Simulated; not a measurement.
# W3Ge, PBE +U: a self-consistent calculation at fixed positions

Program: an electronic-structure code (development build), plane waves with its own PAW datasets. The cell is a known structure type with other elements put in, at an estimated volume. It was generated, and needn't be a real material.

## Input

Lengths are in Å, energies in eV and positions fractional. Keys for the starting density, mixing and convergence are left out.

```yaml
crystal:
  lattice:
    - [3.854408, 0.0, 0.0]
    - [0.0, 3.854408, 0.0]
    - [0.0, 0.0, 3.854408]
  atoms:
    - { symbol: W, position: [0.0, 0.5, 0.5], spin: 1, spin_axis: [-0.47074, 0.14192, -0.87078] }
    - { symbol: W, position: [0.5, 0.0, 0.5], spin: 1, spin_axis: [0.41661, -0.50476, 0.75607] }
    - { symbol: W, position: [0.5, 0.5, 0.0], spin: 1, spin_axis: [0.1113, -0.99112, 0.07275] }
    - { symbol: Ge, position: [0.0, 0.0, 0.0] }
kpoints:
  mp_grid: { grid: [5, 5, 5], shift: [0.0, 0.0, 0.0] }
magnetization:
  noncollinear: true
  spin_orbit: false
scf:
  occupations: { method: fermi_dirac, width: 0.0123 }
hamiltonian:
  pseudopotentials: { kind: paw }
  xc: pbe
  hubbard:
    sites: [{ species: W, l: d, u_eff: 1.14 }]
    projectors: all-electron-ortho-atomic
basis:
  ecutwfc: 420
```

## Result

- Free energy: -35443.1886 eV per cell, -8860.7971 eV per atom (its zero depends on the PAW datasets)
- Energy extrapolated to zero smearing: -35443.1874 eV per cell
- Valence electrons: 56
- k-points at the start of the run: 63
- Spin: spinor wavefunctions
- Total spin moment of the cell: about (0.0, -0.1, 0.0) μB

Electrons near each atom are the smooth valence density's integral over a sphere (radii in Å: W 1.40, Ge 1.40). The spheres may overlap, only waves up to 11 Å⁻¹ are summed, and the values aren't ionic charges. The spin moments are the program's own, under a smooth weight round each atom that overlaps its neighbours', so an atom can show some of a neighbour's spin and they needn't add up to the total.

| Atom | Electrons | Spin moment (x, y, z), μB |
|---|---|---|
| W 1 | 12.93 | 0.00, -0.01, 0.00 |
| W 2 | 12.93 | 0.00, -0.01, 0.00 |
| W 3 | 12.93 | 0.00, -0.01, 0.00 |
| Ge 4 | 13.67 | 0.00, 0.00, 0.00 |

Eigenvalues of the Hubbard occupation matrices (spin and orbital together):

- W 1 5d: 0.38 0.38 0.38 0.39 0.60 0.60 0.60 0.60 0.61 0.61
- W 2 5d: 0.38 0.38 0.38 0.39 0.60 0.60 0.60 0.60 0.61 0.61
- W 3 5d: 0.38 0.38 0.38 0.39 0.60 0.60 0.60 0.60 0.61 0.61

Long-wave Fourier components of the smooth valence density, as its integral over the cell times exp(-iG·r), in electrons:

| h k l | d, Å | Re | Im |
|---|---|---|---|
| 0 0 1 | 3.854 | 1.56 | 0.00 |
| 0 1 0 | 3.854 | 1.56 | 0.00 |
| 1 0 0 | 3.854 | 1.56 | 0.00 |
| 0 1 1 | 2.725 | 2.61 | 0.00 |
| 0 1 -1 | 2.725 | 2.61 | 0.00 |
| 1 0 1 | 2.725 | 2.61 | 0.00 |
| 1 0 -1 | 2.725 | 2.61 | 0.00 |
| 1 1 0 | 2.725 | 2.61 | 0.00 |
| 1 -1 0 | 2.725 | 2.61 | 0.00 |
| 1 1 1 | 2.225 | 22.2 | 0.00 |
| 1 1 -1 | 2.225 | 22.2 | 0.00 |
| 1 -1 1 | 2.225 | 22.2 | 0.00 |
| 1 -1 -1 | 2.225 | 22.2 | 0.00 |
| 0 0 2 | 1.927 | 17.8 | 0.00 |

This state isn't known to be the ground state.
